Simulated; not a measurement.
# Li2Sn8Rh2, r2SCAN: a self-consistent calculation at fixed positions

Program: an electronic-structure code (development build), plane waves with its own PAW datasets. The cell is a crystal's, with a point defect. It was generated, and needn't be a real material.

## Input

Lengths are in Å, energies in eV and positions fractional. Keys for the starting density, mixing and convergence are left out.

```yaml
crystal:
  lattice:
    - [0.067912, 6.513119, -0.009694]
    - [6.585447, 0.067912, -0.020398]
    - [3.344275, 3.298878, -5.626546]
  atoms:
    - { symbol: Li, position: [0.007128, 0.0238, 0.951979] }
    - { symbol: Li, position: [0.503429, 0.449206, 0.04671] }
    - { symbol: Sn, position: [0.288493, 0.256211, 0.471804] }
    - { symbol: Rh, position: [0.754254, 0.734907, 0.476416] }
    - { symbol: Sn, position: [0.695891, 0.515776, 0.288422] }
    - { symbol: Sn, position: [0.519024, 0.050731, 0.22405] }
    - { symbol: Rh, position: [0.013136, 0.19367, 0.254741] }
    - { symbol: Sn, position: [0.23628, 0.741399, 0.277594] }
    - { symbol: Sn, position: [0.823843, 0.314501, 0.695099] }
    - { symbol: Sn, position: [0.975866, 0.766645, 0.704156] }
    - { symbol: Sn, position: [0.473463, 0.973652, 0.726522] }
    - { symbol: Sn, position: [0.257386, 0.502872, 0.725599] }
kpoints:
  mp_grid: { grid: [3, 3, 3], shift: [0.0, 0.0, 0.0] }
magnetization:
  spin_polarized: false
scf:
  occupations: { method: tetrahedron }
  lower_state_search: "off"
hamiltonian:
  pseudopotentials: { kind: paw }
  xc: r2scan
basis:
  ecutwfc: 500
```

## Result

- Free energy: -61545.9107 eV per cell, -5128.8259 eV per atom (its zero depends on the PAW datasets)
- Valence electrons: 152
- k-points at the start of the run: 14
- Spin: not polarised

Electrons near each atom are the smooth valence density's integral over a sphere (radii in Å: Li 1.40, Sn 1.40, Rh 1.40). The spheres may overlap, only waves up to 11 Å⁻¹ are summed, and the values aren't ionic charges.

| Atom | Electrons |
|---|---|
| Li 1 | 2.85 |
| Li 2 | 3.12 |
| Sn 3 | 12.72 |
| Rh 4 | 16.39 |
| Sn 5 | 12.44 |
| Sn 6 | 12.49 |
| Rh 7 | 16.03 |
| Sn 8 | 12.47 |
| Sn 9 | 12.36 |
| Sn 10 | 12.45 |
| Sn 11 | 12.28 |
| Sn 12 | 12.42 |

Long-wave Fourier components of the smooth valence density, as its integral over the cell times exp(-iG·r), in electrons:

| h k l | d, Å | Re | Im |
|---|---|---|---|
| 0 1 1 | 5.694 | -0.31 | -12.5 |
| 0 1 0 | 5.664 | -1.34 | 0.16 |
| 1 0 1 | 5.640 | -0.91 | -0.51 |
| 1 0 0 | 5.625 | 2.62 | 1.57 |
| 0 0 1 | 5.611 | -35.4 | -8.20 |
| 1 1 1 | 4.679 | -3.39 | -6.37 |
| 1 -1 0 | 4.583 | -0.55 | -3.03 |
| 1 1 2 | 3.605 | -11.2 | 7.53 |
| 1 1 0 | 3.582 | -13.6 | -5.17 |
| 1 -1 -1 | 3.553 | -13.3 | 14.9 |
| 1 -1 1 | 3.546 | -15.5 | -4.32 |
| 0 2 1 | 3.292 | 0.73 | 7.37 |
| 0 1 2 | 3.261 | -7.03 | 0.67 |
| 2 0 1 | 3.256 | 3.79 | -6.18 |

This state isn't known to be the ground state.
